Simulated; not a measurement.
# VN2Na, r2SCAN: a self-consistent calculation at fixed positions

Program: an electronic-structure code (development build), plane waves with its own PAW datasets. The cell is a known structure type with other elements put in, at an estimated volume. It was generated, and needn't be a real material.

## Input

Lengths are in Å, energies in eV and positions fractional. Keys for the starting density, mixing and convergence are left out.

```yaml
crystal:
  lattice:
    - [1.45485, 2.519873, 0.0]
    - [-1.45485, 2.519873, 0.0]
    - [0.0, -1.679912, 6.093038]
  atoms:
    - { symbol: V, position: [0.0, 0.0, 0.0] }
    - { symbol: "N", position: [0.61, 0.61, 0.83] }
    - { symbol: Na, position: [0.83, 0.83, 0.49] }
    - { symbol: "N", position: [0.4, 0.4, 0.2] }
kpoints:
  mp_grid: { grid: [7, 7, 3], shift: [0.0, 0.0, 0.0] }
magnetization:
  spin_polarized: false
scf:
  occupations: { method: methfessel_paxton, width: 0.0323 }
  lower_state_search: "off"
hamiltonian:
  pseudopotentials: { kind: paw }
  xc: r2scan
basis:
  ecutwfc: 500
```

## Result

- Free energy: -5177.8435 eV per cell, -1294.4609 eV per atom (its zero depends on the PAW datasets)
- Energy extrapolated to zero smearing: -5177.8435 eV per cell
- Valence electrons: 32
- k-points at the start of the run: 44
- Spin: not polarised

Electrons near each atom are the smooth valence density's integral over a sphere (radii in Å: V 1.40, N 1.02, Na 1.40). The spheres may overlap, only waves up to 11 Å⁻¹ are summed, and the values aren't ionic charges.

| Atom | Electrons |
|---|---|
| V 1 | 13.04 |
| N 2 | 4.92 |
| Na 3 | 8.42 |
| N 4 | 4.82 |

Long-wave Fourier components of the smooth valence density, as its integral over the cell times exp(-iG·r), in electrons:

| h k l | d, Å | Re | Im |
|---|---|---|---|
| 0 0 1 | 6.093 | 6.90 | -0.89 |
| 0 0 2 | 3.046 | 10.1 | 1.80 |
| 0 1 0 | 2.496 | 5.44 | 5.54 |
| 1 1 -1 | 2.496 | 5.44 | -5.54 |
| 1 0 0 | 2.496 | 5.44 | 5.54 |
| 0 1 -1 | 2.429 | 5.05 | -5.03 |
| 1 1 0 | 2.429 | 5.05 | 5.03 |
| 1 0 -1 | 2.429 | 5.05 | -5.03 |
| 0 1 1 | 2.207 | -0.36 | -4.65 |
| 1 0 1 | 2.207 | -0.36 | -4.65 |
| 1 1 -2 | 2.207 | -0.36 | 4.65 |
| 0 1 -2 | 2.075 | 13.3 | 5.16 |
| 1 0 -2 | 2.075 | 13.3 | 5.16 |
| 1 1 1 | 2.075 | 13.3 | -5.16 |

This state isn't known to be the ground state.
